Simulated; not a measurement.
# Zn2Cr4O8F, PBE: a self-consistent calculation at fixed positions

Program: an electronic-structure code (development build), plane waves with its own PAW datasets. The cell is a crystal's, with a point defect. It was generated, and needn't be a real material.

## Input

Lengths are in Å, energies in eV and positions fractional. Keys for the starting density, mixing and convergence are left out.

```yaml
crystal:
  lattice:
    - [-0.062913, 4.229771, 4.086751]
    - [4.153107, 0.057794, 3.966043]
    - [4.198148, 4.154105, 0.012753]
  atoms:
    - { symbol: Zn, position: [0.134588, 0.141229, 0.122573] }
    - { symbol: Zn, position: [0.90609, 0.867037, 0.856902] }
    - { symbol: Cr, position: [0.443849, 0.518035, 0.501042] }
    - { symbol: Cr, position: [0.972407, 0.530089, 0.459172] }
    - { symbol: Cr, position: [0.493422, 0.526262, 0.963675] }
    - { symbol: Cr, position: [0.516027, 0.960718, 0.49605] }
    - { symbol: O, position: [0.295139, 0.242185, 0.254718] }
    - { symbol: O, position: [0.288163, 0.731969, 0.698205] }
    - { symbol: O, position: [0.294313, 0.250439, 0.701924] }
    - { symbol: O, position: [0.71684, 0.309242, 0.740987] }
    - { symbol: O, position: [0.695457, 0.293214, 0.265384] }
    - { symbol: O, position: [0.731457, 0.733254, 0.740288] }
    - { symbol: O, position: [0.282451, 0.73521, 0.216085] }
    - { symbol: O, position: [0.71671, 0.770015, 0.264754] }
    - { symbol: F, position: [0.803255, 0.509965, 0.097253] }
kpoints:
  mp_grid: { grid: [4, 4, 4], shift: [0.5, 0.0, 0.5] }
magnetization:
  spin_polarized: false
scf:
  occupations: { method: fermi_dirac }
  lower_state_search: "off"
hamiltonian:
  pseudopotentials: { kind: paw }
  xc: pbe
basis:
  ecutwfc: 420
```

## Result

- Free energy: -25486.2024 eV per cell, -1699.0802 eV per atom (its zero depends on the PAW datasets)
- Energy extrapolated to zero smearing: -25485.9338 eV per cell
- Valence electrons: 135
- k-points at the start of the run: 32
- Spin: not polarised

Electrons near each atom are the smooth valence density's integral over a sphere (radii in Å: Zn 1.40, Cr 1.40, O 0.95, F 0.96). The spheres may overlap, only waves up to 11 Å⁻¹ are summed, and the values aren't ionic charges.

| Atom | Electrons |
|---|---|
| Zn 1 | 11.90 |
| Zn 2 | 11.95 |
| Cr 3 | 15.40 |
| Cr 4 | 13.99 |
| Cr 5 | 14.89 |
| Cr 6 | 14.92 |
| O 7 | 5.77 |
| O 8 | 5.91 |
| O 9 | 5.79 |
| O 10 | 5.75 |
| O 11 | 6.03 |
| O 12 | 5.83 |
| O 13 | 5.78 |
| O 14 | 5.86 |
| F 15 | 7.11 |

Long-wave Fourier components of the smooth valence density, as its integral over the cell times exp(-iG·r), in electrons:

| h k l | d, Å | Re | Im |
|---|---|---|---|
| 1 0 0 | 4.867 | -15.6 | 2.64 |
| 1 1 1 | 4.769 | 5.72 | 1.33 |
| 0 0 1 | 4.748 | -8.49 | -3.47 |
| 0 1 0 | 4.678 | -20.2 | 8.78 |
| 0 1 1 | 4.206 | -6.59 | -1.59 |
| 1 0 1 | 4.161 | 6.05 | 0.47 |
| 1 1 0 | 4.017 | -2.63 | -6.21 |
| 1 -1 0 | 2.963 | 16.3 | -4.04 |
| 1 1 2 | 2.953 | -20.9 | -2.08 |
| 1 0 -1 | 2.944 | 15.9 | 6.09 |
| 2 1 1 | 2.938 | -18.3 | 6.19 |
| 1 2 1 | 2.868 | -12.8 | 9.18 |
| 0 1 -1 | 2.844 | 12.2 | -4.83 |
| 1 -1 -1 | 2.552 | 25.3 | -11.8 |

This state isn't known to be the ground state.
